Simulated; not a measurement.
# Pb3O8V2, r2SCAN: a self-consistent calculation at fixed positions

Program: an electronic-structure code (development build), plane waves with its own PAW datasets. The cell is strained, with displaced atoms. It was generated, and needn't be a real material.

## Input

Lengths are in Å, energies in eV and positions fractional. Keys for the starting density, mixing and convergence are left out.

```yaml
crystal:
  lattice:
    - [7.68982652, 0.01643924, -0.07235026]
    - [5.35073217, 5.48178653, -0.06011053]
    - [5.29625095, 2.24404337, 5.00302458]
  atoms:
    - { symbol: Pb, position: [0.00373521, 0.99056904, 0.00806155] }
    - { symbol: O, position: [0.3292237, 0.33595808, 0.33513494] }
    - { symbol: O, position: [0.66608853, 0.66133407, 0.66609303] }
    - { symbol: O, position: [0.27941927, 0.28995048, 0.74231484] }
    - { symbol: O, position: [0.74695029, 0.28177442, 0.28498956] }
    - { symbol: O, position: [0.28025076, 0.75058331, 0.27858125] }
    - { symbol: O, position: [0.71666044, 0.71606397, 0.2505202] }
    - { symbol: O, position: [0.70627947, 0.25696027, 0.72045834] }
    - { symbol: O, position: [0.25029634, 0.71819092, 0.71981214] }
    - { symbol: Pb, position: [0.20251037, 0.21671376, 0.19872394] }
    - { symbol: Pb, position: [0.7957965, 0.78858074, 0.78957678] }
    - { symbol: V, position: [0.4108504, 0.41224705, 0.40889624] }
    - { symbol: V, position: [0.58076154, 0.59037707, 0.59398625] }
kpoints:
  mp_grid: { grid: [4, 4, 4], shift: [0.0, 0.5, 0.0] }
magnetization:
  spin_polarized: false
scf:
  occupations: { method: fermi_dirac }
  lower_state_search: "off"
hamiltonian:
  pseudopotentials: { kind: paw }
  xc: r2scan
basis:
  ecutwfc: 500
```

## Result

- Free energy: -46149.2315 eV per cell, -3549.9409 eV per atom (its zero depends on the PAW datasets)
- Energy extrapolated to zero smearing: -46149.2315 eV per cell
- Valence electrons: 116
- k-points at the start of the run: 32
- Spin: not polarised

Electrons near each atom are the smooth valence density's integral over a sphere (radii in Å: Pb 1.40, O 0.95, V 1.40). The spheres may overlap, only waves up to 11 Å⁻¹ are summed, and the values aren't ionic charges.

| Atom | Electrons |
|---|---|
| Pb 1 | 11.60 |
| O 2 | 5.82 |
| O 3 | 5.86 |
| O 4 | 5.72 |
| O 5 | 5.70 |
| O 6 | 5.71 |
| O 7 | 5.67 |
| O 8 | 5.72 |
| O 9 | 5.73 |
| Pb 10 | 11.63 |
| Pb 11 | 11.63 |
| V 12 | 15.54 |
| V 13 | 15.67 |

Long-wave Fourier components of the smooth valence density, as its integral over the cell times exp(-iG·r), in electrons:

| h k l | d, Å | Re | Im |
|---|---|---|---|
| 1 1 1 | 6.830 | -4.78 | -0.48 |
| 0 0 1 | 5.057 | -11.3 | -0.13 |
| 1 0 0 | 5.037 | -11.7 | -0.88 |
| 0 1 0 | 5.008 | -13.3 | 0.70 |
| 1 1 0 | 4.694 | 8.07 | 0.97 |
| 0 1 1 | 4.603 | 7.27 | -0.47 |
| 1 0 1 | 4.600 | 8.14 | -1.51 |
| 2 1 1 | 3.664 | -6.47 | -1.40 |
| 1 2 1 | 3.642 | -6.12 | 0.36 |
| 1 1 2 | 3.634 | -7.52 | 0.20 |
| 2 2 2 | 3.415 | -19.2 | -0.59 |
| 2 2 1 | 3.252 | 31.4 | 0.46 |
| 2 1 2 | 3.203 | 31.1 | 0.91 |
| 1 2 2 | 3.197 | 31.3 | 0.17 |

This state isn't known to be the ground state.
